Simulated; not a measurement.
# Sb4Tl2Se4, PBE with spin-orbit coupling: a self-consistent calculation at fixed positions

Program: an electronic-structure code (development build), plane waves with its own PAW datasets. The cell is a known structure type with other elements put in, then strained and with its atoms displaced. It was generated, and needn't be a real material.

## Input

Lengths are in Å, energies in eV and positions fractional. Keys for the starting density, mixing and convergence are left out.

```yaml
crystal:
  lattice:
    - [-0.085437, 4.076097, 0.07419]
    - [5.795423, -2.154044, 0.046224]
    - [-0.268303, 1.827372, -11.891829]
  atoms:
    - { symbol: Sb, position: [0.932536, 0.721424, 0.821268] }
    - { symbol: Sb, position: [0.04615, 0.242315, 0.178353] }
    - { symbol: Sb, position: [0.759386, 0.239108, 0.607492] }
    - { symbol: Sb, position: [0.168022, 0.777317, 0.401679] }
    - { symbol: Tl, position: [0.380699, 0.753006, 0.973275] }
    - { symbol: Tl, position: [0.610781, 0.236504, 0.015196] }
    - { symbol: Se, position: [0.255842, 0.204231, 0.746494] }
    - { symbol: Se, position: [0.775242, 0.834219, 0.240979] }
    - { symbol: Se, position: [0.613723, 0.787449, 0.575182] }
    - { symbol: Se, position: [0.430114, 0.239356, 0.41271] }
kpoints:
  mp_grid: { grid: [5, 3, 2], shift: [0.5, 0.0, 0.0] }
magnetization:
  noncollinear: true
  spin_orbit: true
scf:
  occupations: { method: fermi_dirac }
hamiltonian:
  pseudopotentials: { kind: paw_fr }
  xc: pbe
total_charge: -1
basis:
  ecutwfc: 420
```

## Result

- Free energy: -70773.9961 eV per cell, -7077.3996 eV per atom (its zero depends on the PAW datasets)
- Energy extrapolated to zero smearing: -70773.9220 eV per cell
- Valence electrons: 151
- k-points at the start of the run: 16
- Spin: spinor wavefunctions, with every site's spin moment under 0.01 μB

Electrons near each atom are the smooth valence density's integral over a sphere (radii in Å: Sb 1.40, Tl 1.40, Se 1.40). The spheres may overlap, only waves up to 11 Å⁻¹ are summed, and the values aren't ionic charges.

| Atom | Electrons |
|---|---|
| Sb 1 | 13.09 |
| Sb 2 | 13.16 |
| Sb 3 | 13.10 |
| Sb 4 | 12.96 |
| Tl 5 | 11.47 |
| Tl 6 | 11.42 |
| Se 7 | 15.08 |
| Se 8 | 15.07 |
| Se 9 | 14.98 |
| Se 10 | 14.96 |

Long-wave Fourier components of the smooth valence density, as its integral over the cell times exp(-iG·r), in electrons:

| h k l | d, Å | Re | Im |
|---|---|---|---|
| 0 0 1 | 11.918 | -12.4 | 0.55 |
| 0 0 2 | 5.959 | -1.69 | -0.03 |
| 0 1 0 | 5.746 | 17.9 | -2.06 |
| 0 1 -1 | 5.247 | -7.13 | 5.69 |
| 0 1 1 | 5.108 | -3.50 | -4.91 |
| 0 1 -2 | 4.210 | 15.2 | 7.23 |
| 0 1 2 | 4.067 | -25.2 | 0.09 |
| 0 0 3 | 3.973 | 0.60 | 0.74 |
| 1 -1 0 | 3.853 | 9.14 | -5.51 |
| 1 -1 1 | 3.825 | 6.10 | 2.04 |
| 1 0 0 | 3.768 | -6.47 | 4.94 |
| 1 0 1 | 3.715 | 10.5 | -6.37 |
| 1 -1 -1 | 3.526 | -11.7 | 6.78 |
| 1 0 -1 | 3.482 | 7.46 | 1.95 |

This state isn't known to be the ground state.
